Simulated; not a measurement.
# Na4O8NiCoGe2, PBE: a self-consistent calculation at fixed positions

Program: an electronic-structure code (development build), plane waves with its own PAW datasets. The cell is a crystal's, with a point defect. It was generated, and needn't be a real material.

## Input

Lengths are in Å, energies in eV and positions fractional. Keys for the starting density, mixing and convergence are left out.

```yaml
crystal:
  lattice:
    - [4.958565, -0.101484, 0.147245]
    - [-0.137674, 7.326441, 0.034673]
    - [0.154932, 0.027102, 5.718955]
  atoms:
    - { symbol: Na, position: [0.508209, 0.261908, 0.313527] }
    - { symbol: Na, position: [0.970019, 0.741905, 0.733229] }
    - { symbol: O, position: [0.908245, 0.226553, 0.397904] }
    - { symbol: O, position: [0.436925, 0.722949, 0.622021] }
    - { symbol: O, position: [0.42877, 0.496553, 0.152332] }
    - { symbol: O, position: [0.964289, 0.028767, 0.856781] }
    - { symbol: O, position: [0.379282, 0.936335, 0.203583] }
    - { symbol: O, position: [0.864845, 0.42375, 0.804106] }
    - { symbol: Na, position: [0.010501, 0.473152, 0.183861] }
    - { symbol: Na, position: [0.478126, 0.997056, 0.828114] }
    - { symbol: Ni, position: [0.020426, 0.001665, 0.187506], spin: 2.0 }
    - { symbol: Co, position: [0.460224, 0.516518, 0.807088], spin: 3.0 }
    - { symbol: O, position: [0.843437, 0.770621, 0.274491] }
    - { symbol: O, position: [0.359848, 0.281596, 0.707707] }
    - { symbol: Ge, position: [0.013192, 0.248965, 0.697885] }
    - { symbol: Ge, position: [0.486763, 0.749663, 0.304376] }
kpoints:
  mp_grid: { grid: [4, 3, 3], shift: [0.0, 0.5, 0.0] }
magnetization:
  spin_polarized: true
scf:
  occupations: { method: fermi_dirac }
hamiltonian:
  pseudopotentials: { kind: paw }
  xc: pbe
basis:
  ecutwfc: 420
```

## Result

- Free energy: -30041.6677 eV per cell, -1877.6042 eV per atom (its zero depends on the PAW datasets)
- Energy extrapolated to zero smearing: -30041.6318 eV per cell
- Valence electrons: 147
- k-points at the start of the run: 19
- Spin: collinear
- Total spin moment of the cell: about 5.0 μB

Electrons near each atom are the smooth valence density's integral over a sphere (radii in Å: Na 1.40, O 0.95, Ni 1.38, Co 1.39, Ge 1.40). The spheres may overlap, only waves up to 11 Å⁻¹ are summed, and the values aren't ionic charges. The spin moments are the program's own, from other spheres that don't overlap.

| Atom | Electrons | Spin moment, μB |
|---|---|---|
| Na 1 | 8.70 | 0.00 |
| Na 2 | 8.38 | 0.00 |
| O 3 | 5.70 | 0.04 |
| O 4 | 5.73 | 0.09 |
| O 5 | 5.65 | 0.08 |
| O 6 | 5.71 | 0.08 |
| O 7 | 5.90 | 0.07 |
| O 8 | 5.86 | 0.07 |
| Na 9 | 8.63 | 0.00 |
| Na 10 | 8.47 | 0.00 |
| Ni 11 | 17.89 | 1.42 |
| Co 12 | 16.95 | 2.26 |
| O 13 | 5.73 | 0.09 |
| O 14 | 5.80 | 0.12 |
| Ge 15 | 15.26 | 0.00 |
| Ge 16 | 14.84 | 0.01 |

Long-wave Fourier components of the smooth valence density, as its integral over the cell times exp(-iG·r), in electrons:

| h k l | d, Å | Re | Im |
|---|---|---|---|
| 0 1 0 | 7.322 | -0.25 | -1.39 |
| 0 0 1 | 5.712 | 6.01 | -0.27 |
| 1 0 0 | 4.950 | 0.55 | -6.86 |
| 0 1 1 | 4.528 | 14.5 | -15.3 |
| 0 1 -1 | 4.479 | -10.6 | 19.6 |
| 1 -1 0 | 4.178 | 20.8 | 16.7 |
| 1 1 0 | 4.027 | 18.9 | -17.2 |
| 1 0 1 | 3.851 | 5.91 | -5.64 |
| 0 2 0 | 3.661 | 3.85 | 6.07 |
| 1 0 -1 | 3.639 | 1.30 | -0.42 |
| 1 -1 1 | 3.441 | 3.11 | -5.44 |
| 1 1 1 | 3.376 | 3.52 | 2.26 |
| 1 -1 -1 | 3.307 | 10.0 | -7.84 |
| 1 1 -1 | 3.213 | 6.59 | 7.93 |

This state isn't known to be the ground state.
